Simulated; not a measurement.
# Ir3TaKCoF3, a composed functional: a self-consistent calculation at fixed positions

Program: an electronic-structure code (development build), plane waves with its own PAW datasets. The cell is a stack of two films. It was generated, and needn't be a real material.

## Input

Lengths are in Å, energies in eV and positions fractional. Keys for the starting density, mixing and convergence are left out.

```yaml
crystal:
  lattice:
    - [4.112436, -0.012545, 0.051272]
    - [0.012545, -3.976734, 0.081291]
    - [0.109652, -0.173851, 8.451644]
  atoms:
    - { symbol: Ir, position: [0.192215, 0.363897, 0.335219] }
    - { symbol: Ir, position: [0.138933, 0.839349, 0.107555] }
    - { symbol: Ir, position: [0.682646, 0.342115, 0.123286] }
    - { symbol: Ta, position: [0.645134, 0.872791, 0.321257] }
    - { symbol: K, position: [0.143627, 0.020469, 0.609543] }
    - { symbol: Co, position: [0.636639, 0.510569, 0.855554] }
    - { symbol: F, position: [0.641302, 0.082351, 0.847464] }
    - { symbol: F, position: [0.107668, 0.572378, 0.858749] }
    - { symbol: F, position: [0.636788, 0.555149, 0.607459] }
kpoints:
  mp_grid: { grid: [5, 5, 2], shift: [0.0, 0.0, 0.5] }
magnetization:
  spin_polarized: false
scf:
  occupations: { method: fermi_dirac }
  lower_state_search: "off"
hamiltonian:
  pseudopotentials: { kind: paw }
  xc: { exchange: { slater: 0.82, b88: 0.18 }, correlation: lyp }
basis:
  ecutwfc: 420
```

## Result

- Free energy: -53454.9862 eV per cell, -5939.4429 eV per atom (its zero depends on the PAW datasets)
- Energy extrapolated to zero smearing: -53454.8371 eV per cell
- Valence electrons: 111
- k-points at the start of the run: 25
- Spin: not polarised

Electrons near each atom are the smooth valence density's integral over a sphere (radii in Å: Ir 1.40, Ta 1.40, K 1.40, Co 1.39, F 0.96). The spheres may overlap, only waves up to 11 Å⁻¹ are summed, and the values aren't ionic charges.

| Atom | Electrons |
|---|---|
| Ir 1 | 16.03 |
| Ir 2 | 15.84 |
| Ir 3 | 16.11 |
| Ta 4 | 11.27 |
| K 5 | 7.96 |
| Co 6 | 17.31 |
| F 7 | 6.73 |
| F 8 | 6.64 |
| F 9 | 6.61 |

Long-wave Fourier components of the smooth valence density, as its integral over the cell times exp(-iG·r), in electrons:

| h k l | d, Å | Re | Im |
|---|---|---|---|
| 0 0 1 | 8.444 | 17.0 | -12.1 |
| 0 0 2 | 4.222 | -13.1 | 6.20 |
| 1 0 0 | 4.111 | -6.42 | 8.22 |
| 0 1 0 | 3.974 | -16.1 | -1.34 |
| 1 0 1 | 3.734 | -13.0 | 3.30 |
| 1 0 -1 | 3.660 | 8.66 | 17.4 |
| 0 1 1 | 3.654 | -11.2 | -5.94 |
| 0 1 -1 | 3.541 | -2.77 | 10.4 |
| 1 0 2 | 2.983 | 0.34 | -11.8 |
| 0 1 2 | 2.955 | 6.79 | -11.4 |
| 1 0 -2 | 2.909 | 7.76 | 5.51 |
| 1 1 0 | 2.865 | 12.4 | -5.08 |
| 1 -1 0 | 2.850 | 3.94 | -14.2 |
| 0 1 -2 | 2.837 | -0.21 | 16.3 |

This state isn't known to be the ground state.
